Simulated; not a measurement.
# Gd4Mn4Si4, PBE: a self-consistent calculation at fixed positions

Program: an electronic-structure code (development build), plane waves with its own PAW datasets. The cell matches entry 1521339 of the Crystallography Open Database, at 0.985 times its volume per atom.

## Input

Lengths are in Å, energies in eV and positions fractional. Keys for the starting density, mixing and convergence are left out.

```yaml
crystal:
  lattice:
    - [3.99551145, 3.99551145, 0.0]
    - [0.0, 3.99551145, 7.12347161]
    - [3.99551145, 0.0, 7.12347161]
  atoms:
    - { symbol: Gd, position: [0.4195, 0.8305, 0.8305], spin: 7.0 }
    - { symbol: Gd, position: [0.9195, 0.3305, 0.3305], spin: 7.0 }
    - { symbol: Gd, position: [0.0805, 0.6695, 0.6695], spin: 7.0 }
    - { symbol: Gd, position: [0.5805, 0.1695, 0.1695], spin: 7.0 }
    - { symbol: Mn, position: [0.0, 0.25, 0.75], spin: 4.5 }
    - { symbol: Mn, position: [0.5, 0.75, 0.25], spin: 4.5 }
    - { symbol: Mn, position: [0.0, 0.75, 0.25], spin: 4.5 }
    - { symbol: Mn, position: [0.5, 0.25, 0.75], spin: 4.5 }
    - { symbol: Si, position: [0.14, 0.11, 0.11], spin: 0.0 }
    - { symbol: Si, position: [0.64, 0.61, 0.61], spin: 0.0 }
    - { symbol: Si, position: [0.36, 0.39, 0.39], spin: 0.0 }
    - { symbol: Si, position: [0.86, 0.89, 0.89], spin: 0.0 }
kpoints:
  mp_grid: { grid: [4, 4, 4], shift: [0.0, 0.0, 0.0] }
magnetization:
  spin_polarized: true
scf:
  occupations: { method: fermi_dirac, width: 0.116 }
hamiltonian:
  pseudopotentials: { kind: paw }
  xc: pbe
basis:
  ecutwfc: 420
```

## Result

- Free energy: -55474.1660 eV per cell, -4622.8472 eV per atom (its zero depends on the PAW datasets)
- Energy extrapolated to zero smearing: -55473.9427 eV per cell
- Valence electrons: 148
- k-points at the start of the run: 36 (the crystal's symmetry wasn't imposed)
- Spin: collinear
- Total spin moment of the cell: about 30.1 μB

Electrons near each atom are the smooth valence density's integral over a sphere (radii in Å: Gd 1.40, Mn 1.40, Si 1.40). The spheres may overlap, only waves up to 11 Å⁻¹ are summed, and the values aren't ionic charges. The spin moments are the program's own, from other spheres that don't overlap.

| Atom | Electrons | Spin moment, μB |
|---|---|---|
| Gd 1 | 15.80 | 7.10 |
| Gd 2 | 15.80 | 7.10 |
| Gd 3 | 15.80 | 7.10 |
| Gd 4 | 15.80 | 7.10 |
| Mn 5 | 14.50 | -2.80 |
| Mn 6 | 14.50 | -2.80 |
| Mn 7 | 14.49 | 2.84 |
| Mn 8 | 14.49 | 2.84 |
| Si 9 | 3.55 | -0.03 |
| Si 10 | 3.55 | -0.03 |
| Si 11 | 3.55 | -0.03 |
| Si 12 | 3.55 | -0.03 |

Long-wave Fourier components of the smooth valence density, as its integral over the cell times exp(-iG·r), in electrons:

| h k l | d, Å | Re | Im |
|---|---|---|---|
| 0 1 1 | 7.123 | 24.3 | 0.00 |
| 1 0 1 | 3.995 | 0.00 | -0.03 |
| 1 1 0 | 3.995 | 0.00 | 0.03 |
| 0 2 2 | 3.562 | 18.3 | 0.00 |
| 1 0 -1 | 3.485 | -33.4 | -0.06 |
| 1 1 2 | 3.485 | 33.4 | 0.06 |
| 1 2 1 | 3.485 | 33.4 | -0.06 |
| 1 -1 0 | 3.485 | -33.4 | 0.06 |
| 0 1 -1 | 2.825 | 3.06 | 0.00 |
| 2 1 1 | 2.825 | -3.06 | 0.00 |
| 1 2 3 | 2.659 | -34.4 | -0.01 |
| 1 3 2 | 2.659 | -34.4 | 0.01 |
| 1 -2 -1 | 2.659 | 34.4 | -0.01 |
| 1 -1 -2 | 2.659 | 34.4 | 0.01 |

This state isn't known to be the ground state.
